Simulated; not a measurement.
# YbIn5Co, PBE +U: a self-consistent calculation at fixed positions

Program: an electronic-structure code (development build), plane waves with its own PAW datasets. The cell matches entry 1536992 of the Crystallography Open Database, at 1.022 times its volume per atom.

## Input

Lengths are in Å, energies in eV and positions fractional. Keys for the starting density, mixing and convergence are left out.

```yaml
crystal:
  lattice:
    - [4.59186959, 0.0, 0.0]
    - [0.0, 4.59186959, 0.0]
    - [0.0, 0.0, 7.48659062]
  atoms:
    - { symbol: Yb, position: [0.0, 0.0, 0.0], spin: 1.0 }
    - { symbol: In, position: [0.5, 0.5, 0.0] }
    - { symbol: In, position: [0.5, 0.0, 0.30469] }
    - { symbol: In, position: [0.0, 0.5, 0.30469] }
    - { symbol: In, position: [0.5, 0.0, 0.69531] }
    - { symbol: In, position: [0.0, 0.5, 0.69531] }
    - { symbol: Co, position: [0.0, 0.0, 0.5], spin: -3.0 }
kpoints:
  mp_grid: { grid: [4, 4, 3], shift: [0.5, 0.5, 0.5] }
magnetization:
  spin_polarized: true
scf:
  occupations: { method: fermi_dirac }
hamiltonian:
  pseudopotentials: { kind: paw }
  xc: pbe
  hubbard:
    projectors: all-electron-ortho-atomic
    sites:
      - { species: Co, l: d, u: 7.7, j: 0.86 }
      - { species: Yb, l: f, u: 6.47, j: 0.69 }
basis:
  ecutwfc: 420
```

## Result

- Free energy: -46908.5881 eV per cell, -6701.2269 eV per atom (its zero depends on the PAW datasets)
- Energy extrapolated to zero smearing: -46908.5201 eV per cell
- Valence electrons: 106
- k-points at the start of the run: 6
- Spin: collinear
- Total spin moment of the cell: about -1.5 μB

Electrons near each atom are the smooth valence density's integral over a sphere (radii in Å: Yb 1.40, In 1.40, Co 1.39). The spheres may overlap, only waves up to 11 Å⁻¹ are summed, and the values aren't ionic charges. The spin moments are the program's own, from other spheres that don't overlap.

| Atom | Electrons | Spin moment, μB |
|---|---|---|
| Yb 1 | 22.20 | 0.04 |
| In 2 | 11.51 | 0.02 |
| In 3 | 11.53 | 0.03 |
| In 4 | 11.53 | 0.03 |
| In 5 | 11.53 | 0.03 |
| In 6 | 11.53 | 0.03 |
| Co 7 | 16.52 | -1.86 |

Long-wave Fourier components of the smooth valence density, as its integral over the cell times exp(-iG·r), in electrons:

| h k l | d, Å | Re | Im |
|---|---|---|---|
| 0 0 1 | 7.487 | 2.15 | 0.00 |
| 0 1 0 | 4.592 | 24.8 | 0.00 |
| 1 0 0 | 4.592 | 24.8 | 0.00 |
| 0 1 1 | 3.914 | -4.49 | 0.00 |
| 0 1 -1 | 3.914 | -4.49 | 0.00 |
| 1 0 1 | 3.914 | -4.49 | 0.00 |
| 1 0 -1 | 3.914 | -4.49 | 0.00 |
| 0 0 2 | 3.743 | 13.7 | 0.00 |
| 1 1 0 | 3.247 | 6.05 | 0.00 |
| 1 -1 0 | 3.247 | 6.05 | 0.00 |
| 1 1 1 | 2.979 | 21.4 | 0.00 |
| 1 1 -1 | 2.979 | 21.4 | 0.00 |
| 1 -1 1 | 2.979 | 21.4 | 0.00 |
| 1 -1 -1 | 2.979 | 21.4 | 0.00 |

This state isn't known to be the ground state.
